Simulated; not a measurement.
# Pt3Yb3Sn3, PBE: a self-consistent calculation at fixed positions

Program: an electronic-structure code (development build), plane waves with its own PAW datasets. The cell is a known structure type with other elements put in, then strained and with its atoms displaced. It was generated, and needn't be a real material.

## Input

Lengths are in Å, energies in eV and positions fractional. Keys for the starting density, mixing and convergence are left out.

```yaml
crystal:
  lattice:
    - [7.343256, 0.018479, 0.004795]
    - [-3.655624, 6.363811, 0.044729]
    - [0.002564, 0.029094, 3.941824]
  atoms:
    - { symbol: Pt, position: [0.308676, 0.642694, 0.024631] }
    - { symbol: Pt, position: [0.616227, 0.312127, 0.990691] }
    - { symbol: Yb, position: [0.592216, 0.967331, 0.514879] }
    - { symbol: Yb, position: [0.416421, 0.424389, 0.581897] }
    - { symbol: Yb, position: [0.018799, 0.615258, 0.515807] }
    - { symbol: Pt, position: [0.026529, 0.028109, 0.456922] }
    - { symbol: Sn, position: [0.270605, 0.001239, 0.011742] }
    - { symbol: Sn, position: [0.71336, 0.734677, 0.967231] }
    - { symbol: Sn, position: [0.965563, 0.252695, 0.951663] }
kpoints:
  mp_grid: { grid: [3, 3, 5], shift: [0.0, 0.5, 0.5] }
magnetization:
  spin_polarized: true
  magnetic_field: 5.81
scf:
  occupations: { method: fermi_dirac, width: 0.0446 }
hamiltonian:
  pseudopotentials: { kind: paw }
  xc: pbe
basis:
  ecutwfc: 420
```

## Result

- Free energy: -97032.8614 eV per cell, -10781.4290 eV per atom (its zero depends on the PAW datasets)
- Energy extrapolated to zero smearing: -97032.8266 eV per cell
- Valence electrons: 168
- k-points at the start of the run: 23
- Spin: collinear, with every site's spin moment under 0.01 μB

Electrons near each atom are the smooth valence density's integral over a sphere (radii in Å: Pt 1.40, Yb 1.40, Sn 1.40). The spheres may overlap, only waves up to 11 Å⁻¹ are summed, and the values aren't ionic charges.

| Atom | Electrons |
|---|---|
| Pt 1 | 17.20 |
| Pt 2 | 17.21 |
| Yb 3 | 22.19 |
| Yb 4 | 22.34 |
| Yb 5 | 22.15 |
| Pt 6 | 17.13 |
| Sn 7 | 12.60 |
| Sn 8 | 12.47 |
| Sn 9 | 12.44 |

Long-wave Fourier components of the smooth valence density, as its integral over the cell times exp(-iG·r), in electrons:

| h k l | d, Å | Re | Im |
|---|---|---|---|
| 1 0 0 | 6.377 | -9.79 | -6.08 |
| 0 1 0 | 6.372 | -3.86 | 3.59 |
| 1 -1 0 | 6.349 | -1.11 | 4.33 |
| 0 0 1 | 3.942 | -11.0 | 12.4 |
| 1 1 0 | 3.685 | 8.01 | 19.1 |
| 2 -1 0 | 3.672 | -8.10 | -10.4 |
| 1 -2 0 | 3.669 | 5.67 | 20.4 |
| 0 1 1 | 3.374 | -1.09 | -18.4 |
| 1 0 1 | 3.365 | -11.2 | -7.39 |
| 1 -1 -1 | 3.358 | -2.72 | -8.50 |
| 1 0 -1 | 3.340 | -6.78 | 8.37 |
| 1 -1 1 | 3.339 | -6.31 | 1.03 |
| 0 1 -1 | 3.330 | -10.6 | 2.73 |
| 2 0 0 | 3.188 | 27.3 | -10.4 |

This state isn't known to be the ground state.
